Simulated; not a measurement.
# N4W3, a composed functional: a self-consistent calculation at fixed positions

Program: an electronic-structure code (development build), plane waves with its own PAW datasets. The cell matches entry 1542200 of the Crystallography Open Database, at 1.041 times its volume per atom.

## Input

Lengths are in Å, energies in eV and positions fractional. Keys for the starting density, mixing and convergence are left out.

```yaml
crystal:
  lattice:
    - [4.17756491, 0.0, 0.0]
    - [0.0, 4.17756491, 0.0]
    - [0.0, 0.0, 4.17756491]
  atoms:
    - { symbol: "N", position: [0.5, 0.5, 0.5] }
    - { symbol: "N", position: [0.5, 0.0, 0.0] }
    - { symbol: "N", position: [0.0, 0.5, 0.0] }
    - { symbol: "N", position: [0.0, 0.0, 0.5] }
    - { symbol: W, position: [0.5, 0.5, 0.0] }
    - { symbol: W, position: [0.0, 0.5, 0.5] }
    - { symbol: W, position: [0.5, 0.0, 0.5] }
kpoints:
  mp_grid: { grid: [4, 4, 4], shift: [0.5, 0.5, 0.5] }
magnetization:
  spin_polarized: false
scf:
  occupations: { method: fermi_dirac }
  lower_state_search: "off"
hamiltonian:
  pseudopotentials: { kind: paw }
  xc: { exchange: rpw86, correlation: vwn5 }
basis:
  ecutwfc: 420
```

## Result

- Free energy: -33214.4196 eV per cell, -4744.9171 eV per atom (its zero depends on the PAW datasets)
- Energy extrapolated to zero smearing: -33214.3594 eV per cell
- Valence electrons: 62
- k-points at the start of the run: 4
- Spin: not polarised

Electrons near each atom are the smooth valence density's integral over a sphere (radii in Å: N 1.02, W 1.40). The spheres may overlap, only waves up to 11 Å⁻¹ are summed, and the values aren't ionic charges.

| Atom | Electrons |
|---|---|
| N 1 | 5.45 |
| N 2 | 5.15 |
| N 3 | 5.15 |
| N 4 | 5.15 |
| W 5 | 13.04 |
| W 6 | 13.04 |
| W 7 | 13.04 |

Long-wave Fourier components of the smooth valence density, as its integral over the cell times exp(-iG·r), in electrons:

| h k l | d, Å | Re | Im |
|---|---|---|---|
| 0 0 1 | 4.178 | -9.54 | 0.00 |
| 0 1 0 | 4.178 | -9.54 | 0.00 |
| 1 0 0 | 4.178 | -9.54 | 0.00 |
| 0 1 1 | 2.954 | -7.15 | 0.00 |
| 0 1 -1 | 2.954 | -7.15 | 0.00 |
| 1 0 1 | 2.954 | -7.15 | 0.00 |
| 1 0 -1 | 2.954 | -7.15 | 0.00 |
| 1 1 0 | 2.954 | -7.15 | 0.00 |
| 1 -1 0 | 2.954 | -7.15 | 0.00 |
| 1 1 1 | 2.412 | 5.22 | 0.00 |
| 1 1 -1 | 2.412 | 5.22 | 0.00 |
| 1 -1 1 | 2.412 | 5.22 | 0.00 |
| 1 -1 -1 | 2.412 | 5.22 | 0.00 |
| 0 0 2 | 2.089 | 22.2 | 0.00 |

This state isn't known to be the ground state.
